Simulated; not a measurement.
# Ba2Ag4O4, Hartree-Fock: a self-consistent calculation at fixed positions

Program: an electronic-structure code (development build), plane waves with its own PAW datasets. The cell is a known structure type with other elements put in, at an estimated volume. It was generated, and needn't be a real material.

## Input

Lengths are in Å, energies in eV and positions fractional. Keys for the starting density, mixing and convergence are left out.

```yaml
crystal:
  lattice:
    - [0.0, 6.047491, 0.0]
    - [6.047491, 0.0, 0.0]
    - [3.023745, 3.023745, -5.318241]
  atoms:
    - { symbol: Ba, position: [0.875, 0.125, 0.75] }
    - { symbol: Ba, position: [0.125, 0.875, 0.25] }
    - { symbol: Ag, position: [0.5, 0.5, 0.0] }
    - { symbol: Ag, position: [0.5, 0.0, 0.5] }
    - { symbol: Ag, position: [0.0, 0.5, 0.0] }
    - { symbol: Ag, position: [0.5, 0.5, 0.5] }
    - { symbol: O, position: [0.385, 0.135, 0.73] }
    - { symbol: O, position: [0.135, 0.385, 0.23] }
    - { symbol: O, position: [0.615, 0.865, 0.27] }
    - { symbol: O, position: [0.865, 0.615, 0.77] }
kpoints:
  mp_grid: { grid: [2, 2, 2], shift: [0, 0, 0] }
magnetization:
  spin_polarized: false
scf:
  occupations: { method: fermi_dirac }
hamiltonian:
  pseudopotentials: { kind: paw }
  xc: hf
basis:
  ecutwfc: 420
```

## Result

The hybrid ran on the mesh above. Its free energy and density were then corrected to a 4×4×4 mesh, by adding the change that a PBE run showed between the two meshes.

- Free energy: -44135.1218 eV per cell, -4413.5122 eV per atom (its zero depends on the PAW datasets)
- Valence electrons: 120
- k-points at the start of the run: 4
- Spin: not polarised

Electrons near each atom are the smooth valence density's integral over a sphere (radii in Å: Ba 1.40, Ag 1.40, O 0.95). The spheres may overlap, only waves up to 11 Å⁻¹ are summed, and the values aren't ionic charges.

| Atom | Electrons |
|---|---|
| Ba 1 | 7.26 |
| Ba 2 | 7.26 |
| Ag 3 | 18.53 |
| Ag 4 | 18.53 |
| Ag 5 | 18.53 |
| Ag 6 | 18.53 |
| O 7 | 5.83 |
| O 8 | 5.83 |
| O 9 | 5.83 |
| O 10 | 5.83 |

Long-wave Fourier components of the smooth valence density, as its integral over the cell times exp(-iG·r), in electrons:

| h k l | d, Å | Re | Im |
|---|---|---|---|
| 0 1 0 | 5.257 | -24.6 | 0.00 |
| 0 1 1 | 5.257 | -24.6 | 0.00 |
| 1 0 0 | 5.257 | -24.6 | 0.00 |
| 1 0 1 | 5.257 | 24.6 | 0.00 |
| 1 1 0 | 3.333 | -11.5 | 0.00 |
| 1 -1 1 | 3.333 | 11.5 | 0.00 |
| 1 -1 -1 | 3.333 | -11.5 | 0.00 |
| 1 1 2 | 3.333 | 11.5 | 0.00 |
| 0 1 2 | 3.059 | -33.0 | 0.00 |
| 0 1 -1 | 3.059 | -33.0 | 0.00 |
| 1 0 2 | 3.059 | -33.0 | 0.00 |
| 1 0 -1 | 3.059 | 33.0 | 0.00 |
| 0 2 1 | 3.024 | 25.5 | 0.00 |
| 2 0 1 | 3.024 | -25.5 | 0.00 |

This state isn't known to be the ground state.
